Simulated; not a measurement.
# Ru2Ce2Si2, r2SCAN: a self-consistent calculation at fixed positions

Program: an electronic-structure code (development build), plane waves with its own PAW datasets. The cell matches entry 1536468 of the Crystallography Open Database, at 0.975 times its volume per atom.

## Input

Lengths are in Å, energies in eV and positions fractional. Keys for the starting density, mixing and convergence are left out.

```yaml
crystal:
  lattice:
    - [4.162069, 0.0, 0.0]
    - [0.0, 4.162069, 0.0]
    - [0.0, 0.0, 6.836622]
  atoms:
    - { symbol: Ru, position: [0.75, 0.25, 0.0] }
    - { symbol: Ru, position: [0.25, 0.75, 0.0] }
    - { symbol: Ce, position: [0.25, 0.25, 0.676] }
    - { symbol: Ce, position: [0.75, 0.75, 0.324] }
    - { symbol: Si, position: [0.25, 0.25, 0.173] }
    - { symbol: Si, position: [0.75, 0.75, 0.827] }
kpoints:
  mp_grid: { grid: [4, 4, 3], shift: [0.0, 0.0, 0.0] }
magnetization:
  spin_polarized: false
scf:
  occupations: { method: cold, width: 0.0257 }
  lower_state_search: standard
hamiltonian:
  pseudopotentials: { kind: paw }
  xc: r2scan
basis:
  ecutwfc: 500
```

## Result

- Free energy: -26243.5759 eV per cell, -4373.9293 eV per atom (its zero depends on the PAW datasets)
- Energy extrapolated to zero smearing: -26243.5757 eV per cell
- Valence electrons: 64
- k-points at the start of the run: 12
- Spin: not polarised

Electrons near each atom are the smooth valence density's integral over a sphere (radii in Å: Ru 1.40, Ce 1.40, Si 1.40). The spheres may overlap, only waves up to 11 Å⁻¹ are summed, and the values aren't ionic charges.

| Atom | Electrons |
|---|---|
| Ru 1 | 15.57 |
| Ru 2 | 15.57 |
| Ce 3 | 9.36 |
| Ce 4 | 9.36 |
| Si 5 | 3.90 |
| Si 6 | 3.90 |

Long-wave Fourier components of the smooth valence density, as its integral over the cell times exp(-iG·r), in electrons:

| h k l | d, Å | Re | Im |
|---|---|---|---|
| 0 0 1 | 6.837 | 23.2 | 0.00 |
| 0 1 1 | 3.555 | 7.55 | 0.00 |
| 0 1 -1 | 3.555 | -7.55 | 0.00 |
| 1 0 1 | 3.555 | 7.55 | 0.00 |
| 1 0 -1 | 3.555 | -7.55 | 0.00 |
| 0 0 2 | 3.418 | 12.9 | 0.00 |
| 1 1 0 | 2.943 | 8.30 | 0.00 |
| 1 -1 0 | 2.943 | -8.30 | 0.00 |
| 1 1 1 | 2.703 | 20.1 | 0.00 |
| 1 1 -1 | 2.703 | 20.1 | 0.00 |
| 1 -1 1 | 2.703 | -20.1 | 0.00 |
| 1 -1 -1 | 2.703 | -20.1 | 0.00 |
| 0 1 2 | 2.642 | -6.67 | 0.00 |
| 0 1 -2 | 2.642 | 6.67 | 0.00 |

This state isn't known to be the ground state.
